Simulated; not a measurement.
# Nb6C5, a composed functional: a self-consistent calculation at fixed positions

Program: an electronic-structure code (development build), plane waves with its own PAW datasets. The cell is a slab in vacuum. It was generated, and needn't be a real material.

## Input

Lengths are in Å, energies in eV and positions fractional. Keys for the starting density, mixing and convergence are left out.

```yaml
crystal:
  lattice:
    - [5.452494, 0.0, 0.0]
    - [-0.764476, 6.936029, 0.0]
    - [0.0, 0.0, 10.820557]
  atoms:
    - { symbol: Nb, position: [0.811651, 0.975489, 0.194323] }
    - { symbol: Nb, position: [0.130176, 0.696711, 0.028612] }
    - { symbol: Nb, position: [0.586411, 0.563036, 0.129409] }
    - { symbol: Nb, position: [0.295788, 0.839686, 0.294207] }
    - { symbol: C, position: [0.177826, 0.124699, 0.270043] }
    - { symbol: C, position: [0.23594, 0.426664, 0.048596] }
    - { symbol: C, position: [0.943472, 0.703709, 0.214265] }
    - { symbol: C, position: [0.464401, 0.849732, 0.105333] }
    - { symbol: Nb, position: [0.356688, 0.137839, 0.079701] }
    - { symbol: Nb, position: [0.064592, 0.400316, 0.237812] }
    - { symbol: C, position: [0.707319, 0.274446, 0.161666] }
kpoints:
  mp_grid: { grid: [4, 3, 1], shift: [0.0, 0.0, 0.0] }
magnetization:
  spin_polarized: false
scf:
  occupations: { method: fermi_dirac }
  lower_state_search: "off"
hamiltonian:
  pseudopotentials: { kind: paw }
  xc: { exchange: { slater: 0.72, pbe: 0.28 }, correlation: pbe }
basis:
  ecutwfc: 420
```

## Result

- Free energy: -27840.8238 eV per cell, -2530.9840 eV per atom (its zero depends on the PAW datasets)
- Energy extrapolated to zero smearing: -27840.6849 eV per cell
- Valence electrons: 98
- k-points at the start of the run: 7
- Spin: not polarised

Electrons near each atom are the smooth valence density's integral over a sphere (radii in Å: Nb 1.40, C 1.06). The spheres may overlap, only waves up to 11 Å⁻¹ are summed, and the values aren't ionic charges.

| Atom | Electrons |
|---|---|
| Nb 1 | 11.45 |
| Nb 2 | 11.49 |
| Nb 3 | 11.44 |
| Nb 4 | 11.35 |
| C 5 | 3.71 |
| C 6 | 3.78 |
| C 7 | 3.80 |
| C 8 | 3.86 |
| Nb 9 | 11.39 |
| Nb 10 | 11.42 |
| C 11 | 3.66 |

Long-wave Fourier components of the smooth valence density, as its integral over the cell times exp(-iG·r), in electrons:

| h k l | d, Å | Re | Im |
|---|---|---|---|
| 0 0 1 | 10.821 | 42.2 | -67.0 |
| 0 1 0 | 6.936 | 1.04 | 9.47 |
| 0 1 1 | 5.839 | -0.84 | -0.38 |
| 0 1 -1 | 5.839 | -9.06 | 6.95 |
| 1 0 0 | 5.420 | 2.96 | -17.3 |
| 0 0 2 | 5.410 | -16.7 | -34.9 |
| 1 0 1 | 4.846 | -10.3 | -10.2 |
| 1 0 -1 | 4.846 | 2.29 | -2.59 |
| 1 -1 0 | 4.517 | -7.03 | -1.09 |
| 0 1 2 | 4.266 | -8.21 | 5.51 |
| 0 1 -2 | 4.266 | -3.73 | -1.62 |
| 1 -1 1 | 4.169 | 3.88 | -1.70 |
| 1 -1 -1 | 4.169 | -3.13 | -7.86 |
| 1 1 0 | 4.060 | -2.76 | 0.14 |

This state isn't known to be the ground state.
